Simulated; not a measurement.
# Sn2As4Zn2, PBE: a self-consistent calculation at fixed positions

Program: an electronic-structure code (development build), plane waves with its own PAW datasets. The cell is strained, with displaced atoms. It was generated, and needn't be a real material.

## Input

Lengths are in Å, energies in eV and positions fractional. Keys for the starting density, mixing and convergence are left out.

```yaml
crystal:
  lattice:
    - [-0.126027, 5.848114, 0.297227]
    - [6.059946, -0.126027, 0.285747]
    - [2.681212, 2.563816, -5.660247]
  atoms:
    - { symbol: Sn, position: [0.513548, 0.503032, 0.999751] }
    - { symbol: Sn, position: [0.235597, 0.729798, 0.492505] }
    - { symbol: As, position: [0.378817, 0.358868, 0.755226] }
    - { symbol: As, position: [0.660285, 0.141543, 0.251522] }
    - { symbol: As, position: [0.870283, 0.873307, 0.749349] }
    - { symbol: As, position: [0.114995, 0.62127, 0.247697] }
    - { symbol: Zn, position: [0.016431, 0.985872, 0.999257] }
    - { symbol: Zn, position: [0.741573, 0.237737, 0.518043] }
kpoints:
  mp_grid: { grid: [4, 3, 3], shift: [0.0, 0.0, 0.5] }
magnetization:
  spin_polarized: false
scf:
  occupations: { method: fermi_dirac }
  lower_state_search: "off"
hamiltonian:
  pseudopotentials: { kind: paw }
  xc: pbe
basis:
  ecutwfc: 420
```

## Result

- Free energy: -38110.9243 eV per cell, -4763.8655 eV per atom (its zero depends on the PAW datasets)
- Energy extrapolated to zero smearing: -38110.9216 eV per cell
- Valence electrons: 112
- k-points at the start of the run: 19
- Spin: not polarised

Electrons near each atom are the smooth valence density's integral over a sphere (radii in Å: Sn 1.40, As 1.40, Zn 1.40). The spheres may overlap, only waves up to 11 Å⁻¹ are summed, and the values aren't ionic charges.

| Atom | Electrons |
|---|---|
| Sn 1 | 12.35 |
| Sn 2 | 12.38 |
| As 3 | 14.16 |
| As 4 | 14.08 |
| As 5 | 14.13 |
| As 6 | 14.29 |
| Zn 7 | 11.25 |
| Zn 8 | 11.37 |

Long-wave Fourier components of the smooth valence density, as its integral over the cell times exp(-iG·r), in electrons:

| h k l | d, Å | Re | Im |
|---|---|---|---|
| 0 0 1 | 5.908 | 0.54 | 0.71 |
| 0 1 0 | 5.601 | -1.97 | 0.11 |
| 1 0 0 | 5.450 | 1.85 | 1.91 |
| 0 1 1 | 5.172 | 0.59 | 2.43 |
| 1 0 1 | 5.019 | -1.17 | -3.19 |
| 1 -1 0 | 4.297 | -0.20 | -2.29 |
| 1 1 1 | 4.089 | -0.39 | -7.67 |
| 1 1 0 | 3.606 | 38.1 | 46.4 |
| 1 -1 -1 | 3.486 | 34.4 | -46.4 |
| 1 -1 1 | 3.464 | 38.3 | 40.4 |
| 0 1 -1 | 3.457 | -1.17 | -1.09 |
| 1 0 -1 | 3.431 | -0.54 | 2.22 |
| 1 1 2 | 3.162 | 32.0 | -40.1 |
| 0 1 2 | 3.159 | -1.71 | 1.99 |

This state isn't known to be the ground state.
